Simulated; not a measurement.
# CdIn2As4, BLYP: a self-consistent calculation at fixed positions

Program: an electronic-structure code (development build), plane waves with its own PAW datasets. The cell is a known structure type with other elements put in, at an estimated volume. It was generated, and needn't be a real material.

## Input

Lengths are in Å, energies in eV and positions fractional. Keys for the starting density, mixing and convergence are left out.

```yaml
crystal:
  lattice:
    - [0.0, 5.778218, 0.0]
    - [5.778218, 0.0, 0.0]
    - [2.889109, 2.889109, -5.599931]
  atoms:
    - { symbol: Cd, position: [0.0, 0.0, 0.0] }
    - { symbol: In, position: [0.75, 0.25, 0.5] }
    - { symbol: In, position: [0.5, 0.5, 0.0] }
    - { symbol: As, position: [0.395, 0.405, 0.73] }
    - { symbol: As, position: [0.595, 0.125, 0.27] }
    - { symbol: As, position: [0.875, 0.865, 0.73] }
    - { symbol: As, position: [0.135, 0.605, 0.27] }
kpoints:
  mp_grid: { grid: [4, 4, 3], shift: [0.0, 0.0, 0.0] }
magnetization:
  spin_polarized: false
scf:
  occupations: { method: gaussian, width: 0.0191 }
  lower_state_search: "off"
hamiltonian:
  pseudopotentials: { kind: paw }
  xc: blyp
basis:
  ecutwfc: 420
```

## Result

- Free energy: -38961.3743 eV per cell, -5565.9106 eV per atom (its zero depends on the PAW datasets)
- Energy extrapolated to zero smearing: -38961.3737 eV per cell
- Valence electrons: 106
- k-points at the start of the run: 26
- Spin: not polarised

Electrons near each atom are the smooth valence density's integral over a sphere (radii in Å: Cd 1.40, In 1.40, As 1.40). The spheres may overlap, only waves up to 11 Å⁻¹ are summed, and the values aren't ionic charges.

| Atom | Electrons |
|---|---|
| Cd 1 | 18.83 |
| In 2 | 11.87 |
| In 3 | 11.89 |
| As 4 | 14.11 |
| As 5 | 14.11 |
| As 6 | 14.11 |
| As 7 | 14.11 |

Long-wave Fourier components of the smooth valence density, as its integral over the cell times exp(-iG·r), in electrons:

| h k l | d, Å | Re | Im |
|---|---|---|---|
| 0 0 1 | 5.600 | 10.9 | 0.00 |
| 0 1 0 | 5.135 | 3.50 | -9.21 |
| 0 1 1 | 5.135 | 3.50 | 9.22 |
| 1 0 0 | 5.135 | 3.49 | 9.22 |
| 1 0 1 | 5.135 | 3.50 | -9.22 |
| 1 1 1 | 4.086 | 16.2 | 0.00 |
| 1 -1 0 | 4.086 | 16.2 | 0.00 |
| 1 1 0 | 3.301 | 30.6 | 42.0 |
| 1 1 2 | 3.301 | 30.6 | -42.0 |
| 1 -1 1 | 3.301 | 30.6 | 42.0 |
| 1 -1 -1 | 3.301 | 30.6 | -42.0 |
| 0 1 2 | 3.136 | 9.21 | -8.56 |
| 0 1 -1 | 3.136 | 9.21 | 8.55 |
| 1 0 2 | 3.136 | 9.21 | 8.57 |

This state isn't known to be the ground state.
